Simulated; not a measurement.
# W2BiCuF8, r2SCAN +U: a self-consistent calculation at fixed positions

Program: an electronic-structure code (development build), plane waves with its own PAW datasets. The cell is a known structure type with other elements put in, at an estimated volume, with no exact symmetry. It was generated, and needn't be a real material.

## Input

Lengths are in Å, energies in eV and positions fractional. Keys for the starting density, mixing and convergence are left out.

```yaml
crystal:
  lattice:
    - [6.480726, 0.0, 0.0]
    - [-2.249604, 6.087988, 0.0]
    - [-0.17336, -2.238539, 4.846386]
  atoms:
    - { symbol: W, position: [0.0449, 0.6198, 0.3987] }
    - { symbol: W, position: [0.3816, 0.5812, 0.8943] }
    - { symbol: Bi, position: [0.7119, 0.0995, 0.6489] }
    - { symbol: Cu, position: [0.2125, 0.1007, 0.1463] }
    - { symbol: F, position: [0.167, 0.794, 0.186] }
    - { symbol: F, position: [0.943, 0.847, 0.621] }
    - { symbol: F, position: [0.796, 0.367, 0.119] }
    - { symbol: F, position: [0.204, 0.392, 0.102] }
    - { symbol: F, position: [0.497, 0.365, 0.647] }
    - { symbol: F, position: [0.66, 0.815, 0.096] }
    - { symbol: F, position: [0.047, 0.411, 0.617] }
    - { symbol: F, position: [0.371, 0.792, 0.685] }
kpoints:
  mp_grid: { grid: [3, 3, 4], shift: [0.5, 0.0, 0.5] }
magnetization:
  spin_polarized: false
scf:
  occupations: { method: gaussian, width: 0.0156 }
  lower_state_search: "off"
hamiltonian:
  pseudopotentials: { kind: paw }
  xc: r2scan
  hubbard:
    projectors: all-electron-ortho-atomic
    sites: [{ species: W, l: d, u: 2.36, j: 0.75 }]
basis:
  ecutwfc: 500
```

## Result

- Free energy: -46302.6759 eV per cell, -3858.5563 eV per atom (its zero depends on the PAW datasets)
- Energy extrapolated to zero smearing: -46302.6752 eV per cell
- Valence electrons: 118
- k-points at the start of the run: 18
- Spin: not polarised

Electrons near each atom are the smooth valence density's integral over a sphere (radii in Å: W 1.40, Bi 1.40, Cu 1.40, F 0.96). The spheres may overlap, only waves up to 11 Å⁻¹ are summed, and the values aren't ionic charges.

| Atom | Electrons |
|---|---|
| W 1 | 13.00 |
| W 2 | 12.80 |
| Bi 3 | 12.59 |
| Cu 4 | 18.24 |
| F 5 | 6.81 |
| F 6 | 6.80 |
| F 7 | 6.78 |
| F 8 | 6.78 |
| F 9 | 6.77 |
| F 10 | 6.78 |
| F 11 | 6.75 |
| F 12 | 6.76 |

Eigenvalues of the Hubbard occupation matrices (for one spin):

- W 1 5d: 0.19 0.21 0.23 0.55 0.88
- W 2 5d: 0.17 0.18 0.22 0.61 0.93

Long-wave Fourier components of the smooth valence density, as its integral over the cell times exp(-iG·r), in electrons:

| h k l | d, Å | Re | Im |
|---|---|---|---|
| 1 0 0 | 5.968 | 8.52 | -20.6 |
| 0 1 0 | 5.527 | -3.61 | 2.38 |
| 1 -1 0 | 5.181 | -6.50 | 5.26 |
| 0 0 1 | 4.846 | 5.21 | -2.24 |
| 0 1 -1 | 4.767 | 2.29 | 0.63 |
| 1 0 -1 | 4.170 | 4.69 | 3.74 |
| 1 -1 1 | 4.027 | -1.90 | 0.43 |
| 1 1 -1 | 3.482 | 17.2 | -39.7 |
| 1 0 1 | 3.454 | -24.0 | -30.3 |
| 1 1 0 | 3.443 | 2.08 | 5.66 |
| 2 -1 0 | 3.196 | -14.8 | -24.4 |
| 1 -1 -1 | 3.195 | 34.3 | 10.1 |
| 1 -2 1 | 3.086 | 18.1 | -29.4 |
| 0 1 1 | 3.062 | -0.49 | -8.93 |

This state isn't known to be the ground state.
